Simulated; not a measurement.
# Pt2Si2Tm, r2SCANh: a self-consistent calculation at fixed positions

Program: an electronic-structure code (development build), plane waves with its own PAW datasets. The cell matches entry 1538202 of the Crystallography Open Database, at 0.996 times its volume per atom.

## Input

Lengths are in Å, energies in eV and positions fractional. Keys for the starting density, mixing and convergence are left out.

```yaml
crystal:
  lattice:
    - [0.0, 4.114497, 0.0]
    - [4.114497, 0.0, 0.0]
    - [2.057248, 2.057248, -4.923563]
  atoms:
    - { symbol: Pt, position: [0.75, 0.25, 0.5] }
    - { symbol: Pt, position: [0.25, 0.75, 0.5] }
    - { symbol: Si, position: [0.37, 0.37, 0.26] }
    - { symbol: Si, position: [0.63, 0.63, 0.74] }
    - { symbol: Tm, position: [0.0, 0.0, 0.0] }
kpoints:
  mp_grid: { grid: [3, 3, 2], shift: [0, 0, 0] }
magnetization:
  spin_polarized: false
scf:
  occupations: { method: gaussian, width: 0.2677 }
hamiltonian:
  pseudopotentials: { kind: paw }
  xc: r2scanh
basis:
  ecutwfc: 500
```

## Result

The hybrid ran on the mesh above. Its free energy and density were then corrected to a 5×5×4 mesh, by adding the change that an r2SCAN run showed between the two meshes.

- Free energy: -39272.9372 eV per cell, -7854.5874 eV per atom (its zero depends on the PAW datasets)
- Valence electrons: 67
- k-points at the start of the run: 8
- Spin: not polarised

Electrons near each atom are the smooth valence density's integral over a sphere (radii in Å: Pt 1.40, Si 1.40, Tm 1.40). The spheres may overlap, only waves up to 11 Å⁻¹ are summed, and the values aren't ionic charges.

| Atom | Electrons |
|---|---|
| Pt 1 | 17.48 |
| Pt 2 | 17.48 |
| Si 3 | 4.02 |
| Si 4 | 4.02 |
| Tm 5 | 20.81 |

Long-wave Fourier components of the smooth valence density, as its integral over the cell times exp(-iG·r), in electrons:

| h k l | d, Å | Re | Im |
|---|---|---|---|
| 0 0 1 | 4.924 | -10.4 | 0.00 |
| 0 1 0 | 3.796 | 15.2 | 0.00 |
| 0 1 1 | 3.796 | 15.2 | 0.00 |
| 1 0 0 | 3.796 | 15.2 | 0.00 |
| 1 0 1 | 3.796 | 15.2 | 0.00 |
| 1 1 1 | 2.909 | -3.84 | 0.00 |
| 1 -1 0 | 2.909 | -3.84 | 0.00 |
| 0 1 2 | 2.566 | 15.2 | 0.00 |
| 0 1 -1 | 2.566 | 15.2 | 0.00 |
| 1 0 2 | 2.566 | 15.2 | 0.00 |
| 1 0 -1 | 2.566 | 15.2 | 0.00 |
| 1 1 0 | 2.505 | 31.8 | 0.00 |
| 1 1 2 | 2.505 | 31.9 | 0.00 |
| 1 -1 1 | 2.505 | 31.8 | 0.00 |

A later search on this cell and these settings reached a state 10 meV per atom lower, so the state above isn't the ground state.
